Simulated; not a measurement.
# Ni2O6C2H4, r2SCAN: a self-consistent calculation at fixed positions

Program: an electronic-structure code (development build), plane waves with its own PAW datasets. The cell is a known structure type with other elements put in, then strained and with its atoms displaced. It was generated, and needn't be a real material.

## Input

Lengths are in Å, energies in eV and positions fractional. Keys for the starting density, mixing and convergence are left out.

```yaml
crystal:
  lattice:
    - [3.268745, 0.001169, 0.000181]
    - [0.00213, 5.96424, -0.003739]
    - [-1.487169, -0.004998, 7.118377]
  atoms:
    - { symbol: Ni, position: [0.516718, 0.492606, 0.516386] }
    - { symbol: Ni, position: [0.50221, 0.997039, 0.506723] }
    - { symbol: O, position: [0.091502, 0.756352, 0.438226] }
    - { symbol: O, position: [0.896464, 0.262741, 0.563895] }
    - { symbol: O, position: [0.429088, 0.435929, 0.22812] }
    - { symbol: O, position: [0.536836, 0.930498, 0.755203] }
    - { symbol: O, position: [0.572426, 0.555741, 0.772993] }
    - { symbol: O, position: [0.420295, 0.063326, 0.219902] }
    - { symbol: C, position: [0.41608, 0.25029, 0.150893] }
    - { symbol: C, position: [0.61445, 0.744969, 0.860276] }
    - { symbol: H, position: [0.40006, 0.235351, 0.021843] }
    - { symbol: H, position: [0.6061, 0.748053, 0.995321] }
    - { symbol: H, position: [0.051651, 0.73888, 0.319568] }
    - { symbol: H, position: [0.954023, 0.250848, 0.686803] }
kpoints:
  mp_grid: { grid: [6, 3, 3], shift: [0.5, 0.0, 0.0] }
magnetization:
  spin_polarized: false
scf:
  occupations: { method: fermi_dirac }
  lower_state_search: "off"
hamiltonian:
  pseudopotentials: { kind: paw }
  xc: r2scan
basis:
  ecutwfc: 500
```

## Result

- Free energy: -15663.5393 eV per cell, -1118.8242 eV per atom (its zero depends on the PAW datasets)
- Energy extrapolated to zero smearing: -15663.5129 eV per cell
- Valence electrons: 84
- k-points at the start of the run: 27
- Spin: not polarised

Electrons near each atom are the smooth valence density's integral over a sphere (radii in Å: Ni 1.38, O 0.95, C 1.06, H 0.66). The spheres may overlap, only waves up to 11 Å⁻¹ are summed, and the values aren't ionic charges.

| Atom | Electrons |
|---|---|
| Ni 1 | 17.94 |
| Ni 2 | 17.85 |
| O 3 | 5.94 |
| O 4 | 5.95 |
| O 5 | 6.00 |
| O 6 | 5.90 |
| O 7 | 5.95 |
| O 8 | 6.02 |
| C 9 | 6.01 |
| C 10 | 5.24 |
| H 11 | 1.12 |
| H 12 | 1.01 |
| H 13 | 1.42 |
| H 14 | 1.32 |

Long-wave Fourier components of the smooth valence density, as its integral over the cell times exp(-iG·r), in electrons:

| h k l | d, Å | Re | Im |
|---|---|---|---|
| 0 0 1 | 7.119 | -36.1 | 2.36 |
| 0 1 0 | 5.964 | -0.47 | -0.53 |
| 0 1 -1 | 4.574 | 7.23 | 1.45 |
| 0 1 1 | 4.569 | -7.58 | -1.18 |
| 0 0 2 | 3.559 | 16.4 | -5.76 |
| 1 0 0 | 3.200 | -40.7 | 1.12 |
| 1 0 -1 | 3.171 | 26.4 | 0.21 |
| 0 1 -2 | 3.058 | 13.7 | -0.58 |
| 0 1 2 | 3.055 | -13.1 | 0.59 |
| 0 2 0 | 2.982 | 24.1 | 3.09 |
| 1 1 0 | 2.820 | -0.76 | -1.87 |
| 1 -1 0 | 2.819 | 0.14 | -3.40 |
| 1 1 -1 | 2.801 | -19.5 | 0.00 |
| 1 -1 -1 | 2.799 | 18.6 | 1.37 |

This state isn't known to be the ground state.
